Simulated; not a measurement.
# CaSe, r2SCANh: a self-consistent calculation at fixed positions

Program: an electronic-structure code (development build), plane waves with its own PAW datasets. The cell is a known structure type with other elements put in, then strained and with its atoms displaced. It was generated, and needn't be a real material.

## Input

Lengths are in Å, energies in eV and positions fractional. Keys for the starting density, mixing and convergence are left out.

```yaml
crystal:
  lattice:
    - [0.06683, 2.858071, 2.89527]
    - [2.948951, -0.020596, 2.982697]
    - [2.931658, 2.928205, -0.003304]
  atoms:
    - { symbol: Ca, position: [0.972841, 0.984218, 0.003254] }
    - { symbol: Se, position: [0.543057, 0.445825, 0.504441] }
kpoints:
  mp_grid: { grid: [4, 3, 3], shift: [0, 0, 0] }
magnetization:
  spin_polarized: false
scf:
  occupations: { method: gaussian, width: 0.1458 }
hamiltonian:
  pseudopotentials: { kind: paw }
  xc: r2scanh
basis:
  ecutwfc: 500
```

## Result

The hybrid ran on the mesh above. Its free energy and density were then corrected to a 6×5×5 mesh, by adding the change that an r2SCAN run showed between the two meshes.

- Free energy: -7303.9708 eV per cell, -3651.9854 eV per atom (its zero depends on the PAW datasets)
- Valence electrons: 26
- k-points at the start of the run: 19
- Spin: not polarised

Electrons near each atom are the smooth valence density's integral over a sphere (radii in Å: Ca 1.40, Se 1.40). The spheres may overlap, only waves up to 11 Å⁻¹ are summed, and the values aren't ionic charges.

| Atom | Electrons |
|---|---|
| Ca 1 | 8.47 |
| Se 2 | 15.23 |

Long-wave Fourier components of the smooth valence density, as its integral over the cell times exp(-iG·r), in electrons:

| h k l | d, Å | Re | Im |
|---|---|---|---|
| 0 1 0 | 3.415 | -5.07 | -3.38 |
| 0 0 1 | 3.389 | -5.70 | 0.21 |
| 1 1 1 | 3.384 | -5.88 | 1.03 |
| 1 0 0 | 3.282 | -5.26 | 4.15 |
| 1 1 0 | 2.939 | 16.1 | 2.22 |
| 0 1 1 | 2.906 | 15.7 | 3.74 |
| 1 0 1 | 2.902 | 15.6 | -2.36 |
| 0 1 -1 | 2.098 | 11.4 | 3.38 |
| 1 2 1 | 2.097 | 11.1 | 4.34 |
| 1 1 2 | 2.072 | 11.7 | 0.96 |
| 1 0 -1 | 2.037 | 11.3 | -1.20 |
| 1 -1 0 | 2.035 | 10.1 | -4.25 |
| 2 1 1 | 2.033 | 11.0 | -0.29 |
| 1 2 0 | 1.795 | -3.48 | -1.67 |

This state isn't known to be the ground state.
